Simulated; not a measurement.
# Cd2Cl6O8, a composed functional: a self-consistent calculation at fixed positions

Program: an electronic-structure code (development build), plane waves with its own PAW datasets. The cell is a slab in vacuum. It was generated, and needn't be a real material.

## Input

Lengths are in Å, energies in eV and positions fractional. Keys for the starting density, mixing and convergence are left out.

```yaml
crystal:
  lattice:
    - [6.302065, 0.0, 0.0]
    - [-0.244791, -6.369233, 0.0]
    - [0.0, 0.0, 21.79188919]
  atoms:
    - { symbol: Cd, position: [0.932709, 0.0253, 0.39005338] }
    - { symbol: Cd, position: [0.450042, 0.44885, 0.53793066] }
    - { symbol: Cl, position: [0.998976, 0.179557, 0.5358437] }
    - { symbol: Cl, position: [0.74834, 0.488546, 0.39417767] }
    - { symbol: Cl, position: [0.95032, 0.724007, 0.54881725] }
    - { symbol: Cl, position: [0.237034, 0.458612, 0.40176911] }
    - { symbol: Cl, position: [0.476887, 0.982307, 0.60994662] }
    - { symbol: Cl, position: [0.508638, 0.02002, 0.46836189] }
    - { symbol: O, position: [0.231133, 0.239846, 0.46641098] }
    - { symbol: O, position: [0.724418, 0.252566, 0.60853649] }
    - { symbol: O, position: [0.737652, 0.770894, 0.46617396] }
    - { symbol: O, position: [0.250545, 0.747641, 0.60265895] }
    - { symbol: O, position: [0.709514, 0.763629, 0.59893425] }
    - { symbol: O, position: [0.244359, 0.757068, 0.46692865] }
    - { symbol: O, position: [0.203513, 0.250111, 0.60855788] }
    - { symbol: O, position: [0.753061, 0.260935, 0.46581372] }
kpoints:
  mp_grid: { grid: [3, 3, 1], shift: [0.0, 0.5, 0.0] }
magnetization:
  spin_polarized: false
scf:
  occupations: { method: fermi_dirac }
  lower_state_search: "off"
hamiltonian:
  pseudopotentials: { kind: paw }
  xc: { exchange: r2scan, correlation: pbe }
efield:
  axis: 3
  dipole_correction: true
basis:
  ecutwfc: 500
```

## Result

- Free energy: -27548.4775 eV per cell, -1721.7798 eV per atom (its zero depends on the PAW datasets)
- Energy extrapolated to zero smearing: -27548.2984 eV per cell
- Valence electrons: 130
- k-points at the start of the run: 5
- Spin: not polarised

Electrons near each atom are the smooth valence density's integral over a sphere (radii in Å: Cd 1.40, Cl 1.28, O 0.95). The spheres may overlap, only waves up to 11 Å⁻¹ are summed, and the values aren't ionic charges.

| Atom | Electrons |
|---|---|
| Cd 1 | 18.28 |
| Cd 2 | 18.25 |
| Cl 3 | 5.95 |
| Cl 4 | 6.06 |
| Cl 5 | 5.98 |
| Cl 6 | 6.06 |
| Cl 7 | 5.91 |
| Cl 8 | 5.96 |
| O 9 | 5.40 |
| O 10 | 5.25 |
| O 11 | 5.32 |
| O 12 | 5.32 |
| O 13 | 5.37 |
| O 14 | 5.28 |
| O 15 | 5.28 |
| O 16 | 5.37 |

Long-wave Fourier components of the smooth valence density, as its integral over the cell times exp(-iG·r), in electrons:

| h k l | d, Å | Re | Im |
|---|---|---|---|
| 0 0 1 | 21.792 | -113 | 0.18 |
| 0 0 2 | 10.896 | 70.4 | -0.89 |
| 0 0 3 | 7.264 | -20.8 | 2.10 |
| 0 1 0 | 6.369 | 3.18 | -10.1 |
| 1 0 0 | 6.297 | -0.66 | 3.17 |
| 0 1 1 | 6.114 | -2.79 | 3.44 |
| 0 1 -1 | 6.114 | 1.75 | 14.0 |
| 1 0 1 | 6.050 | 9.20 | -15.9 |
| 1 0 -1 | 6.050 | -3.52 | 12.7 |
| 0 1 2 | 5.499 | -2.41 | 4.47 |
| 0 1 -2 | 5.499 | -9.35 | -15.2 |
| 1 0 2 | 5.452 | -17.9 | 19.6 |
| 1 0 -2 | 5.452 | 1.51 | -24.0 |
| 0 0 4 | 5.448 | -15.9 | -3.11 |

This state isn't known to be the ground state.
